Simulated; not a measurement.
# Hg2Ru2, LDA +U: a self-consistent calculation at fixed positions

Program: an electronic-structure code (development build), plane waves with its own PAW datasets. The cell is a known structure type with other elements put in, at an estimated volume. It was generated, and needn't be a real material.

## Input

Lengths are in Å, energies in eV and positions fractional. Keys for the starting density, mixing and convergence are left out.

```yaml
crystal:
  lattice:
    - [4.45196, 0.0, 0.0]
    - [-2.22598, 3.855512, 0.0]
    - [0.0, 0.0, 5.567465]
  atoms:
    - { symbol: Hg, position: [0.3333, 0.6667, 0.25] }
    - { symbol: Hg, position: [0.6666, 0.3333, 0.75] }
    - { symbol: Ru, position: [0.0, 0.0, 0.0] }
    - { symbol: Ru, position: [0.0, 0.0, 0.5] }
kpoints:
  mp_grid: { grid: [5, 5, 3], shift: [0.0, 0.0, 0.0] }
magnetization:
  spin_polarized: false
scf:
  occupations: { method: fermi_dirac }
  lower_state_search: "off"
hamiltonian:
  pseudopotentials: { kind: paw }
  xc: lda
  hubbard:
    projectors: all-electron-ortho-atomic
    sites: [{ species: Hg, l: d, u_eff: 4.57 }]
basis:
  ecutwfc: 420
```

## Result

- Free energy: -38555.5506 eV per cell, -9638.8877 eV per atom (its zero depends on the PAW datasets)
- Energy extrapolated to zero smearing: -38555.3927 eV per cell
- Valence electrons: 72
- k-points at the start of the run: 18
- Spin: not polarised

Electrons near each atom are the smooth valence density's integral over a sphere (radii in Å: Hg 1.40, Ru 1.40). The spheres may overlap, only waves up to 11 Å⁻¹ are summed, and the values aren't ionic charges.

| Atom | Electrons |
|---|---|
| Hg 1 | 18.57 |
| Hg 2 | 18.57 |
| Ru 3 | 14.74 |
| Ru 4 | 14.74 |

Eigenvalues of the Hubbard occupation matrices (for one spin):

- Hg 1 5d: 0.99 0.99 0.99 0.99 1.00
- Hg 2 5d: 0.99 0.99 0.99 0.99 1.00

Long-wave Fourier components of the smooth valence density, as its integral over the cell times exp(-iG·r), in electrons:

| h k l | d, Å | Re | Im |
|---|---|---|---|
| 0 1 0 | 3.856 | 8.29 | 0.00 |
| 1 0 0 | 3.856 | 8.29 | 0.00 |
| 1 -1 0 | 3.856 | 8.29 | 0.00 |
| 0 1 1 | 3.170 | 22.5 | 0.00 |
| 0 1 -1 | 3.170 | -22.5 | 0.00 |
| 1 0 1 | 3.170 | -22.5 | -0.01 |
| 1 0 -1 | 3.170 | 22.5 | 0.01 |
| 1 -1 1 | 3.170 | 22.5 | 0.01 |
| 1 -1 -1 | 3.170 | -22.5 | -0.01 |
| 0 0 2 | 2.784 | -5.57 | 0.00 |
| 0 1 2 | 2.257 | 23.1 | 0.00 |
| 0 1 -2 | 2.257 | 23.1 | 0.00 |
| 1 0 2 | 2.257 | 23.1 | 0.00 |
| 1 0 -2 | 2.257 | 23.1 | 0.00 |

This state isn't known to be the ground state.
